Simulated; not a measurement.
# Cr2O8V2, PBE: a self-consistent calculation at fixed positions

Program: an electronic-structure code (development build), plane waves with its own PAW datasets. The cell matches entry 1537316 of the Crystallography Open Database, at 1.000 times its volume per atom.

## Input

Lengths are in Å, energies in eV and positions fractional. Keys for the starting density, mixing and convergence are left out.

```yaml
crystal:
  lattice:
    - [2.784, 4.104, 0.0]
    - [2.784, -4.104, 0.0]
    - [0.0, 0.0, -5.977]
  atoms:
    - { symbol: Cr, position: [0.0, 0.0, 0.0], spin: 3.0 }
    - { symbol: Cr, position: [0.0, 0.0, 0.5], spin: 3.0 }
    - { symbol: O, position: [0.241, 0.759, 0.974] }
    - { symbol: O, position: [0.759, 0.241, 0.474] }
    - { symbol: O, position: [0.759, 0.241, 0.026] }
    - { symbol: O, position: [0.241, 0.759, 0.526] }
    - { symbol: O, position: [0.726, 0.776, 0.75] }
    - { symbol: O, position: [0.274, 0.224, 0.25] }
    - { symbol: O, position: [0.776, 0.726, 0.25] }
    - { symbol: O, position: [0.224, 0.274, 0.75] }
    - { symbol: V, position: [0.355, 0.645, 0.75], spin: 2.0 }
    - { symbol: V, position: [0.645, 0.355, 0.25], spin: 2.0 }
kpoints:
  mp_grid: { grid: [4, 4, 3], shift: [0.5, 0.5, 0.5] }
magnetization:
  spin_polarized: true
scf:
  occupations: { method: fermi_dirac }
hamiltonian:
  pseudopotentials: { kind: paw }
  xc: pbe
total_charge: 1
basis:
  ecutwfc: 420
```

## Result

- Free energy: -17133.3865 eV per cell, -1427.7822 eV per atom (its zero depends on the PAW datasets)
- Energy extrapolated to zero smearing: -17133.3182 eV per cell
- Valence electrons: 101
- k-points at the start of the run: 12
- Spin: collinear
- Total spin moment of the cell: about 5.0 μB

Electrons near each atom are the smooth valence density's integral over a sphere (radii in Å: Cr 1.40, O 0.95, V 1.40). The spheres may overlap, only waves up to 11 Å⁻¹ are summed, and the values aren't ionic charges. The spin moments are the program's own, from other spheres that don't overlap.

| Atom | Electrons | Spin moment, μB |
|---|---|---|
| Cr 1 | 13.59 | 2.11 |
| Cr 2 | 13.59 | 2.11 |
| O 3 | 5.73 | -0.03 |
| O 4 | 5.73 | -0.03 |
| O 5 | 5.73 | -0.03 |
| O 6 | 5.73 | -0.03 |
| O 7 | 5.74 | -0.04 |
| O 8 | 5.74 | -0.04 |
| O 9 | 5.74 | -0.04 |
| O 10 | 5.74 | -0.04 |
| V 11 | 15.33 | 0.07 |
| V 12 | 15.33 | 0.07 |

Long-wave Fourier components of the smooth valence density, as its integral over the cell times exp(-iG·r), in electrons:

| h k l | d, Å | Re | Im |
|---|---|---|---|
| 0 1 0 | 4.608 | 11.3 | 0.00 |
| 1 0 0 | 4.608 | 11.3 | 0.00 |
| 1 -1 0 | 4.104 | 15.6 | 0.00 |
| 0 1 1 | 3.649 | -17.7 | 0.00 |
| 0 1 -1 | 3.649 | 17.7 | 0.00 |
| 1 0 1 | 3.649 | 17.7 | 0.00 |
| 1 0 -1 | 3.649 | -17.7 | 0.00 |
| 1 -1 1 | 3.383 | -22.5 | 0.00 |
| 1 -1 -1 | 3.383 | 22.5 | 0.00 |
| 0 0 2 | 2.989 | 0.90 | 0.00 |
| 1 1 0 | 2.784 | 32.9 | 0.00 |
| 0 1 2 | 2.507 | 25.7 | 0.00 |
| 0 1 -2 | 2.507 | 25.7 | 0.00 |
| 1 0 2 | 2.507 | 25.7 | 0.00 |

This state isn't known to be the ground state.
